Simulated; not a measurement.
# Ba2Zn2F8, r2SCAN: a self-consistent calculation at fixed positions

Program: an electronic-structure code (development build), plane waves with its own PAW datasets. The cell matches entry 2104459 of the Crystallography Open Database, at 0.971 times its volume per atom.

## Input

Lengths are in Å, energies in eV and positions fractional. Keys for the starting density, mixing and convergence are left out.

```yaml
crystal:
  lattice:
    - [2.07472698, 7.18848327, 0.0]
    - [2.07472698, -7.18848327, 0.0]
    - [0.0, 0.0, -5.77926839]
  atoms:
    - { symbol: Ba, position: [0.85234, 0.14766, 0.53918] }
    - { symbol: Ba, position: [0.14766, 0.85234, 0.03918] }
    - { symbol: Zn, position: [0.41312, 0.58688, 0.0] }
    - { symbol: Zn, position: [0.58688, 0.41312, 0.5] }
    - { symbol: F, position: [0.3028, 0.6972, 0.7986] }
    - { symbol: F, position: [0.6972, 0.3028, 0.2986] }
    - { symbol: F, position: [0.3341, 0.6659, 0.2708] }
    - { symbol: F, position: [0.6659, 0.3341, 0.7708] }
    - { symbol: F, position: [0.4709, 0.5291, 0.6733] }
    - { symbol: F, position: [0.5291, 0.4709, 0.1733] }
    - { symbol: F, position: [0.9233, 0.0767, 0.9875] }
    - { symbol: F, position: [0.0767, 0.9233, 0.4875] }
kpoints:
  mp_grid: { grid: [5, 5, 3], shift: [0.5, 0.5, 0.5] }
magnetization:
  spin_polarized: false
scf:
  occupations: { method: fermi_dirac }
  lower_state_search: "off"
hamiltonian:
  pseudopotentials: { kind: paw }
  xc: r2scan
basis:
  ecutwfc: 500
```

## Result

- Free energy: -25075.9262 eV per cell, -2089.6605 eV per atom (its zero depends on the PAW datasets)
- Energy extrapolated to zero smearing: -25075.9262 eV per cell
- Valence electrons: 100
- k-points at the start of the run: 18
- Spin: not polarised

Electrons near each atom are the smooth valence density's integral over a sphere (radii in Å: Ba 1.40, Zn 1.40, F 0.96). The spheres may overlap, only waves up to 11 Å⁻¹ are summed, and the values aren't ionic charges.

| Atom | Electrons |
|---|---|
| Ba 1 | 7.34 |
| Ba 2 | 7.34 |
| Zn 3 | 11.78 |
| Zn 4 | 11.78 |
| F 5 | 6.77 |
| F 6 | 6.77 |
| F 7 | 6.77 |
| F 8 | 6.77 |
| F 9 | 6.77 |
| F 10 | 6.77 |
| F 11 | 6.75 |
| F 12 | 6.75 |

Long-wave Fourier components of the smooth valence density, as its integral over the cell times exp(-iG·r), in electrons:

| h k l | d, Å | Re | Im |
|---|---|---|---|
| 1 -1 0 | 7.189 | 8.67 | 0.00 |
| 1 -1 1 | 4.504 | -4.10 | 15.8 |
| 1 -1 -1 | 4.504 | 4.10 | 15.8 |
| 0 1 0 | 3.987 | -21.4 | 0.00 |
| 1 0 0 | 3.987 | -21.4 | 0.00 |
| 2 -2 0 | 3.594 | -16.8 | 0.00 |
| 0 1 1 | 3.282 | -0.40 | 11.0 |
| 0 1 -1 | 3.282 | 0.40 | 11.0 |
| 1 0 1 | 3.282 | 0.40 | -11.0 |
| 1 0 -1 | 3.282 | -0.40 | -11.0 |
| 1 -2 0 | 3.137 | 6.80 | 0.00 |
| 2 -1 0 | 3.137 | 6.80 | 0.00 |
| 2 -2 1 | 3.052 | -5.68 | 22.5 |
| 2 -2 -1 | 3.052 | 5.68 | 22.5 |

This state isn't known to be the ground state.
